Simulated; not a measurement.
# Se3Tm3, PBE: a self-consistent calculation at fixed positions

Program: an electronic-structure code (development build), plane waves with its own PAW datasets. The cell is a slab in vacuum. It was generated, and needn't be a real material.

## Input

Lengths are in Å, energies in eV and positions fractional. Keys for the starting density, mixing and convergence are left out.

```yaml
crystal:
  lattice:
    - [4.050151, 0.0, 0.0]
    - [1.964701, -3.555588, 0.0]
    - [0.0, 0.0, 18.786305]
  atoms:
    - { symbol: Se, position: [0.06682, 0.119769, 0.037919] }
    - { symbol: Se, position: [0.379353, 0.40204, 0.20742] }
    - { symbol: Se, position: [0.633937, 0.885764, 0.384775] }
    - { symbol: Tm, position: [0.710397, 0.756652, 0.134762], spin: 2.0 }
    - { symbol: Tm, position: [0.10471, 0.023077, 0.305365], spin: 2.0 }
    - { symbol: Tm, position: [0.30811, 0.453459, 0.488259], spin: 2.0 }
kpoints:
  mp_grid: { grid: [5, 5, 1], shift: [0.5, 0.5, 0.0] }
magnetization:
  spin_polarized: true
scf:
  occupations: { method: gaussian, width: 0.0799 }
hamiltonian:
  pseudopotentials: { kind: paw }
  xc: pbe
basis:
  ecutwfc: 420
```

## Result

- Free energy: -55149.1292 eV per cell, -9191.5215 eV per atom (its zero depends on the PAW datasets)
- Energy extrapolated to zero smearing: -55149.0930 eV per cell
- Valence electrons: 117
- k-points at the start of the run: 13
- Spin: collinear
- Total spin moment of the cell: about 4.1 μB

Electrons near each atom are the smooth valence density's integral over a sphere (radii in Å: Se 1.40, Tm 1.40). The spheres may overlap, only waves up to 11 Å⁻¹ are summed, and the values aren't ionic charges. The spin moments are the program's own, from other spheres that don't overlap.

| Atom | Electrons | Spin moment, μB |
|---|---|---|
| Se 1 | 14.85 | 0.17 |
| Se 2 | 15.25 | 0.01 |
| Se 3 | 15.31 | 0.00 |
| Tm 4 | 20.86 | 1.48 |
| Tm 5 | 21.00 | 1.24 |
| Tm 6 | 20.74 | 1.16 |

Long-wave Fourier components of the smooth valence density, as the integral over the cell of the density times exp(-iG·r), in electrons:

| h k l | d, Å | Re | Im |
|---|---|---|---|
| 0 0 1 | 18.786 | -7.52 | -69.4 |
| 0 0 2 | 9.393 | 4.53 | -4.01 |
| 0 0 3 | 6.262 | -10.4 | -17.3 |
| 0 0 4 | 4.697 | 4.37 | -4.45 |
| 0 0 5 | 3.757 | -14.4 | 3.50 |
| 0 1 0 | 3.556 | 9.43 | 2.43 |
| 1 0 0 | 3.545 | -2.56 | -14.1 |
| 1 1 0 | 3.494 | -8.47 | 3.36 |
| 0 1 1 | 3.494 | 16.7 | -12.5 |
| 0 1 -1 | 3.494 | 3.36 | 15.2 |
| 1 0 1 | 3.483 | 11.0 | 18.7 |
| 1 0 -1 | 3.483 | 14.8 | 14.7 |
| 1 1 1 | 3.435 | -5.45 | -17.8 |
| 1 1 -1 | 3.435 | 0.90 | -29.2 |

This state isn't known to be the ground state. An open f shell has many self-consistent states, and a run often ends in a higher one.
